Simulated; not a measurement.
# Li4O8Ga4, a composed functional: a self-consistent calculation at fixed positions

Program: an electronic-structure code (development build), plane waves with its own PAW datasets. The cell is strained, with displaced atoms. It was generated, and needn't be a real material.

## Input

Lengths are in Å, energies in eV and positions fractional. Keys for the starting density, mixing and convergence are left out.

```yaml
crystal:
  lattice:
    - [5.57051, -0.17588, 0.172801]
    - [-0.207568, 6.180902, 0.182217]
    - [0.160309, 0.143238, 4.967177]
  atoms:
    - { symbol: Li, position: [0.444181, 0.110189, 0.465909] }
    - { symbol: Li, position: [0.56612, 0.848658, 0.986462] }
    - { symbol: Li, position: [0.082679, 0.588251, 0.955286] }
    - { symbol: Li, position: [0.930913, 0.37876, 0.52845] }
    - { symbol: O, position: [0.06774, 0.10413, 0.375909] }
    - { symbol: O, position: [0.951706, 0.872503, 0.848993] }
    - { symbol: O, position: [0.439845, 0.597913, 0.870028] }
    - { symbol: O, position: [0.538634, 0.371909, 0.346413] }
    - { symbol: Ga, position: [0.084277, 0.136622, 0.980401] }
    - { symbol: Ga, position: [0.921838, 0.873161, 0.465488] }
    - { symbol: Ga, position: [0.437388, 0.630027, 0.533243] }
    - { symbol: Ga, position: [0.584369, 0.396426, 0.966944] }
    - { symbol: O, position: [0.395581, 0.141573, 0.90415] }
    - { symbol: O, position: [0.580782, 0.852139, 0.35124] }
    - { symbol: O, position: [0.120953, 0.637566, 0.422962] }
    - { symbol: O, position: [0.898501, 0.358872, 0.919554] }
kpoints:
  mp_grid: { grid: [3, 3, 4], shift: [0.5, 0.5, 0.0] }
magnetization:
  spin_polarized: false
scf:
  occupations: { method: gaussian, width: 0.108 }
  lower_state_search: "off"
hamiltonian:
  pseudopotentials: { kind: paw }
  xc: { exchange: r2scan, correlation: pbe }
basis:
  ecutwfc: 500
```

## Result

- Free energy: -20538.9815 eV per cell, -1283.6863 eV per atom (its zero depends on the PAW datasets)
- Energy extrapolated to zero smearing: -20538.9815 eV per cell
- Valence electrons: 112
- k-points at the start of the run: 19
- Spin: not polarised

Electrons near each atom are the smooth valence density's integral over a sphere (radii in Å: Li 1.40, O 0.95, Ga 1.40). The spheres may overlap, only waves up to 11 Å⁻¹ are summed, and the values aren't ionic charges.

| Atom | Electrons |
|---|---|
| Li 1 | 3.90 |
| Li 2 | 3.89 |
| Li 3 | 3.89 |
| Li 4 | 3.47 |
| O 5 | 5.92 |
| O 6 | 5.74 |
| O 7 | 6.11 |
| O 8 | 5.78 |
| Ga 9 | 13.35 |
| Ga 10 | 13.56 |
| Ga 11 | 13.94 |
| Ga 12 | 14.21 |
| O 13 | 5.83 |
| O 14 | 5.84 |
| O 15 | 5.77 |
| O 16 | 5.91 |

Long-wave Fourier components of the smooth valence density, as the integral over the cell of the density times exp(-iG·r), in electrons:

| h k l | d, Å | Re | Im |
|---|---|---|---|
| 0 1 0 | 6.163 | -2.40 | 0.80 |
| 1 0 0 | 5.552 | -1.61 | -1.71 |
| 0 0 1 | 4.953 | 1.22 | 2.99 |
| 1 -1 0 | 4.272 | 25.7 | 0.34 |
| 1 1 0 | 3.992 | 22.8 | -2.88 |
| 0 1 1 | 3.982 | -2.12 | -32.1 |
| 1 0 1 | 3.824 | 0.77 | 0.54 |
| 0 1 -1 | 3.750 | -3.23 | -20.5 |
| 1 0 -1 | 3.580 | -2.40 | 1.39 |
| 1 1 1 | 3.250 | 1.08 | -10.3 |
| 1 -1 1 | 3.248 | 1.23 | -10.3 |
| 1 -1 -1 | 3.221 | 0.42 | -11.0 |
| 0 2 0 | 3.081 | -0.55 | 0.19 |
| 1 1 -1 | 2.984 | -3.63 | -17.6 |

This state isn't known to be the ground state.
